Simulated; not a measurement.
# S4CrW2, r2SCAN: a self-consistent calculation at fixed positions

Program: an electronic-structure code (development build), plane waves with its own PAW datasets. The cell is a slab in vacuum. It was generated, and needn't be a real material.

## Input

Lengths are in Å, energies in eV and positions fractional. Keys for the starting density, mixing and convergence are left out.

```yaml
crystal:
  lattice:
    - [6.525205, 0.0, 0.0]
    - [2.429837, -5.218649, 0.0]
    - [0.0, 0.0, 19.25230984]
  atoms:
    - { symbol: S, position: [0.254141, 0.031057, 0.44150547] }
    - { symbol: S, position: [0.60986, 0.03307, 0.55849454] }
    - { symbol: Cr, position: [0.915501, 0.030361, 0.50113592] }
    - { symbol: S, position: [0.726794, 0.485269, 0.4857267] }
    - { symbol: S, position: [0.111225, 0.585622, 0.52147828] }
    - { symbol: W, position: [0.394984, 0.724599, 0.54300395] }
    - { symbol: W, position: [0.461087, 0.319731, 0.46105947] }
kpoints:
  mp_grid: { grid: [3, 4, 1], shift: [0.0, 0.5, 0.0] }
magnetization:
  spin_polarized: false
scf:
  occupations: { method: fermi_dirac }
  lower_state_search: "off"
hamiltonian:
  pseudopotentials: { kind: paw }
  xc: r2scan
efield:
  axis: 3
  dipole_correction: true
basis:
  ecutwfc: 500
```

## Result

- Free energy: -27796.5698 eV per cell, -3970.9385 eV per atom (its zero depends on the PAW datasets)
- Energy extrapolated to zero smearing: -27796.4360 eV per cell
- Valence electrons: 66
- k-points at the start of the run: 6
- Spin: not polarised

Electrons near each atom are the smooth valence density's integral over a sphere (radii in Å: S 1.32, Cr 1.40, W 1.40). The spheres may overlap, only waves up to 11 Å⁻¹ are summed, and the values aren't ionic charges.

| Atom | Electrons |
|---|---|
| S 1 | 5.31 |
| S 2 | 5.40 |
| Cr 3 | 13.34 |
| S 4 | 5.57 |
| S 5 | 5.50 |
| W 6 | 12.42 |
| W 7 | 12.41 |

Long-wave Fourier components of the smooth valence density, as its integral over the cell times exp(-iG·r), in electrons:

| h k l | d, Å | Re | Im |
|---|---|---|---|
| 0 0 1 | 19.252 | -63.0 | 0.70 |
| 0 0 2 | 9.626 | 55.0 | -1.24 |
| 0 0 3 | 6.417 | -43.7 | 1.55 |
| 1 0 0 | 5.915 | -10.4 | -3.60 |
| 1 0 1 | 5.654 | 8.50 | 2.70 |
| 1 0 -1 | 5.654 | 10.2 | 3.45 |
| 0 1 0 | 5.219 | 5.90 | -1.30 |
| 1 1 0 | 5.133 | 17.0 | 6.20 |
| 1 0 2 | 5.040 | -5.14 | -1.11 |
| 1 0 -2 | 5.040 | -7.70 | -2.16 |
| 0 1 1 | 5.037 | -10.8 | 1.84 |
| 0 1 -1 | 5.037 | -0.14 | 0.73 |
| 1 1 1 | 4.960 | -16.3 | -5.45 |
| 1 1 -1 | 4.960 | -17.2 | -6.81 |

This state isn't known to be the ground state.
